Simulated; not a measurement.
# GdS2Be, PBE: a self-consistent calculation at fixed positions

Program: an electronic-structure code (development build), plane waves with its own PAW datasets. The cell is a known structure type with other elements put in, then strained and with its atoms displaced. It was generated, and needn't be a real material.

## Input

Lengths are in Å, energies in eV and positions fractional. Keys for the starting density, mixing and convergence are left out.

```yaml
crystal:
  lattice:
    - [3.738759, 0.007738, -0.040151]
    - [-1.862678, 3.224099, 0.026815]
    - [-0.070929, -2.139094, 6.197461]
  atoms:
    - { symbol: Gd, position: [0.005028, 0.000274, 0.995887] }
    - { symbol: S, position: [0.28436, 0.536115, 0.783278] }
    - { symbol: S, position: [0.739106, 0.46862, 0.233058] }
    - { symbol: Be, position: [0.490605, 0.984618, 0.49015] }
kpoints:
  mp_grid: { grid: [6, 6, 3], shift: [0.0, 0.5, 0.5] }
magnetization:
  spin_polarized: false
scf:
  occupations: { method: fermi_dirac }
  lower_state_search: "off"
hamiltonian:
  pseudopotentials: { kind: paw }
  xc: pbe
basis:
  ecutwfc: 420
```

## Result

- Free energy: -11224.9096 eV per cell, -2806.2274 eV per atom (its zero depends on the PAW datasets)
- Energy extrapolated to zero smearing: -11224.5345 eV per cell
- Valence electrons: 32
- k-points at the start of the run: 54
- Spin: not polarised

Electrons near each atom are the smooth valence density's integral over a sphere (radii in Å: Gd 1.40, S 1.32, Be 1.31). The spheres may overlap, only waves up to 11 Å⁻¹ are summed, and the values aren't ionic charges.

| Atom | Electrons |
|---|---|
| Gd 1 | 16.25 |
| S 2 | 5.52 |
| S 3 | 5.44 |
| Be 4 | 1.07 |

Long-wave Fourier components of the smooth valence density, as its integral over the cell times exp(-iG·r), in electrons:

| h k l | d, Å | Re | Im |
|---|---|---|---|
| 0 0 1 | 6.201 | 15.7 | 0.25 |
| 1 -1 0 | 3.193 | 10.3 | -0.28 |
| 1 0 0 | 3.184 | 9.80 | -0.33 |
| 0 1 -1 | 3.178 | 11.0 | -0.30 |
| 0 0 2 | 3.100 | 6.00 | 1.19 |
| 1 0 -1 | 3.076 | 5.62 | -0.50 |
| 0 1 0 | 3.054 | 5.75 | 0.11 |
| 1 -1 1 | 3.031 | 5.68 | 0.58 |
| 1 -1 -1 | 2.678 | 13.8 | -0.57 |
| 0 1 -2 | 2.647 | 13.7 | -0.14 |
| 1 0 1 | 2.639 | 13.4 | -0.52 |
| 1 0 -2 | 2.464 | 7.93 | -0.72 |
| 0 1 1 | 2.443 | 7.24 | 0.26 |
| 1 -1 2 | 2.414 | 7.58 | 0.30 |

This state isn't known to be the ground state.
